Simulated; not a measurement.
# Ga2CdS3Se, r2SCAN: a self-consistent calculation at fixed positions

Program: an electronic-structure code (development build), plane waves with its own PAW datasets. The cell is a crystal's, with a point defect. It was generated, and needn't be a real material.

## Input

Lengths are in Å, energies in eV and positions fractional. Keys for the starting density, mixing and convergence are left out.

```yaml
crystal:
  lattice:
    - [-0.028718, 5.536083, 0.001314]
    - [5.584811, -0.028718, -0.01619]
    - [2.792672, 2.752496, -5.059946]
  atoms:
    - { symbol: Ga, position: [0.494985, 0.52039, 0.994032] }
    - { symbol: Ga, position: [0.713765, 0.282098, 0.510207] }
    - { symbol: Cd, position: [0.960202, 0.002936, 0.042358] }
    - { symbol: S, position: [0.353126, 0.354133, 0.771493] }
    - { symbol: S, position: [0.590213, 0.123336, 0.298726] }
    - { symbol: Se, position: [0.890453, 0.85716, 0.725147] }
    - { symbol: S, position: [0.127918, 0.614549, 0.284487] }
kpoints:
  mp_grid: { grid: [4, 4, 4], shift: [0.5, 0.0, 0.0] }
magnetization:
  spin_polarized: false
scf:
  occupations: { method: fermi_dirac }
  lower_state_search: "off"
hamiltonian:
  pseudopotentials: { kind: paw }
  xc: r2scan
basis:
  ecutwfc: 500
```

## Result

- Free energy: -24049.0761 eV per cell, -3435.5823 eV per atom (its zero depends on the PAW datasets)
- Energy extrapolated to zero smearing: -24049.0761 eV per cell
- Valence electrons: 80
- k-points at the start of the run: 32
- Spin: not polarised

Electrons near each atom are the smooth valence density's integral over a sphere (radii in Å: Ga 1.40, Cd 1.40, S 1.32, Se 1.40). The spheres may overlap, only waves up to 11 Å⁻¹ are summed, and the values aren't ionic charges.

| Atom | Electrons |
|---|---|
| Ga 1 | 12.16 |
| Ga 2 | 12.33 |
| Cd 3 | 18.99 |
| S 4 | 5.55 |
| S 5 | 5.47 |
| Se 6 | 15.15 |
| S 7 | 5.37 |

Long-wave Fourier components of the smooth valence density, as its integral over the cell times exp(-iG·r), in electrons:

| h k l | d, Å | Re | Im |
|---|---|---|---|
| 0 0 1 | 5.052 | 12.5 | 6.02 |
| 0 1 1 | 4.900 | -0.97 | 11.0 |
| 0 1 0 | 4.876 | 9.45 | -2.60 |
| 1 0 0 | 4.856 | 10.1 | 18.7 |
| 1 0 1 | 4.854 | 0.25 | -5.31 |
| 1 -1 0 | 3.952 | 24.4 | -1.54 |
| 1 1 1 | 3.911 | 6.69 | -4.34 |
| 1 -1 -1 | 3.119 | 27.3 | -6.17 |
| 1 -1 1 | 3.106 | 33.4 | 24.5 |
| 1 1 2 | 3.099 | 32.9 | -23.8 |
| 1 1 0 | 3.087 | 29.9 | 21.8 |
| 0 1 2 | 2.892 | -1.73 | -22.9 |
| 1 0 -1 | 2.878 | 9.12 | -10.0 |
| 1 0 2 | 2.877 | -0.75 | -3.30 |

This state isn't known to be the ground state.
